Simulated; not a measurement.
# TlCd2Pd, r2SCAN: a self-consistent calculation at fixed positions

Program: an electronic-structure code (development build), plane waves with its own PAW datasets. The cell is a known structure type with other elements put in, then strained and with its atoms displaced. It was generated, and needn't be a real material.

## Input

Lengths are in Å, energies in eV and positions fractional. Keys for the starting density, mixing and convergence are left out.

```yaml
crystal:
  lattice:
    - [0.067313, 3.432226, 3.389678]
    - [3.326442, 0.128846, 3.328145]
    - [3.387062, 3.431312, 0.068226]
  atoms:
    - { symbol: Tl, position: [0.055037, 0.939623, 0.990264] }
    - { symbol: Cd, position: [0.263908, 0.28008, 0.198011] }
    - { symbol: Cd, position: [0.842574, 0.713192, 0.704711] }
    - { symbol: Pd, position: [0.474822, 0.54191, 0.464058] }
kpoints:
  mp_grid: { grid: [5, 5, 5], shift: [0.0, 0.5, 0.0] }
magnetization:
  spin_polarized: false
scf:
  occupations: { method: fermi_dirac }
  lower_state_search: "off"
hamiltonian:
  pseudopotentials: { kind: paw }
  xc: r2scan
basis:
  ecutwfc: 500
```

## Result

- Free energy: -34979.7820 eV per cell, -8744.9455 eV per atom (its zero depends on the PAW datasets)
- Energy extrapolated to zero smearing: -34979.7625 eV per cell
- Valence electrons: 71
- k-points at the start of the run: 63
- Spin: not polarised

Electrons near each atom are the smooth valence density's integral over a sphere (radii in Å: Tl 1.40, Cd 1.40, Pd 1.40). The spheres may overlap, only waves up to 11 Å⁻¹ are summed, and the values aren't ionic charges.

| Atom | Electrons |
|---|---|
| Tl 1 | 11.57 |
| Cd 2 | 18.94 |
| Cd 3 | 18.94 |
| Pd 4 | 17.39 |

Long-wave Fourier components of the smooth valence density, as its integral over the cell times exp(-iG·r), in electrons:

| h k l | d, Å | Re | Im |
|---|---|---|---|
| 1 1 1 | 3.955 | -6.87 | -0.83 |
| 1 0 0 | 3.851 | 1.72 | -7.62 |
| 0 0 1 | 3.850 | -4.14 | -2.35 |
| 0 1 0 | 3.758 | -11.6 | 6.56 |
| 1 0 1 | 3.364 | -8.59 | 3.44 |
| 1 1 0 | 3.323 | -7.02 | 7.80 |
| 0 1 1 | 3.321 | -7.11 | -6.29 |
| 2 1 1 | 2.411 | 34.5 | -5.88 |
| 1 1 2 | 2.410 | 35.6 | 10.6 |
| 1 2 1 | 2.350 | 35.3 | 1.24 |
| 1 0 -1 | 2.348 | 31.0 | -15.4 |
| 1 -1 0 | 2.320 | 30.2 | -6.29 |
| 0 1 -1 | 2.319 | 32.9 | -8.69 |
| 2 1 2 | 2.068 | 3.32 | -4.80 |

This state isn't known to be the ground state.
